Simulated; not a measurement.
# Ca2Pb5Cd, PBEsol: a self-consistent calculation at fixed positions

Program: an electronic-structure code (development build), plane waves with its own PAW datasets. The cell is a crystal's, with a point defect. It was generated, and needn't be a real material.

## Input

Lengths are in Å, energies in eV and positions fractional. Keys for the starting density, mixing and convergence are left out.

```yaml
crystal:
  lattice:
    - [10.322026, -0.127819, 0.055862]
    - [-0.06391, 4.778704, -0.069189]
    - [0.027931, -0.069189, 5.02235]
  atoms:
    - { symbol: Ca, position: [0.012389, 0.035694, 0.009905] }
    - { symbol: Ca, position: [0.483968, 0.936526, 0.985221] }
    - { symbol: Pb, position: [0.982691, 0.479192, 0.448854] }
    - { symbol: Pb, position: [0.503904, 0.49154, 0.500831] }
    - { symbol: Pb, position: [0.298562, 0.019134, 0.533912] }
    - { symbol: Cd, position: [0.755828, 0.962744, 0.477745] }
    - { symbol: Pb, position: [0.240627, 0.480675, 0.023502] }
    - { symbol: Pb, position: [0.755696, 0.532338, 0.034669] }
kpoints:
  mp_grid: { grid: [2, 4, 4], shift: [0.5, 0.0, 0.5] }
magnetization:
  spin_polarized: false
scf:
  occupations: { method: fermi_dirac, width: 0.0738 }
  lower_state_search: "off"
hamiltonian:
  pseudopotentials: { kind: paw }
  xc: pbesol
basis:
  ecutwfc: 420
```

## Result

- Free energy: -70547.7196 eV per cell, -8818.4650 eV per atom (its zero depends on the PAW datasets)
- Energy extrapolated to zero smearing: -70547.6770 eV per cell
- Valence electrons: 110
- k-points at the start of the run: 16
- Spin: not polarised

Electrons near each atom are the smooth valence density's integral over a sphere (radii in Å: Ca 1.40, Pb 1.40, Cd 1.40). The spheres may overlap, only waves up to 11 Å⁻¹ are summed, and the values aren't ionic charges.

| Atom | Electrons |
|---|---|
| Ca 1 | 8.40 |
| Ca 2 | 8.43 |
| Pb 3 | 12.02 |
| Pb 4 | 12.03 |
| Pb 5 | 12.05 |
| Cd 6 | 18.64 |
| Pb 7 | 12.02 |
| Pb 8 | 12.00 |

Long-wave Fourier components of the smooth valence density, as its integral over the cell times exp(-iG·r), in electrons:

| h k l | d, Å | Re | Im |
|---|---|---|---|
| 1 0 0 | 10.319 | -2.05 | 6.78 |
| 2 0 0 | 5.160 | -11.1 | 9.27 |
| 0 0 1 | 5.021 | -12.1 | -7.18 |
| 0 1 0 | 4.776 | -0.98 | 2.78 |
| 1 0 1 | 4.533 | 9.45 | -14.8 |
| 1 0 -1 | 4.496 | -1.51 | -4.10 |
| 1 -1 0 | 4.377 | 5.01 | 8.53 |
| 1 1 0 | 4.293 | -10.6 | -0.79 |
| 2 0 1 | 3.617 | -0.58 | -6.29 |
| 2 0 -1 | 3.580 | 0.54 | -8.70 |
| 2 -1 0 | 3.550 | -9.41 | 9.07 |
| 0 1 -1 | 3.510 | -11.1 | -4.88 |
| 2 1 0 | 3.461 | -10.2 | 1.36 |
| 3 0 0 | 3.440 | 2.47 | -9.38 |

This state isn't known to be the ground state.
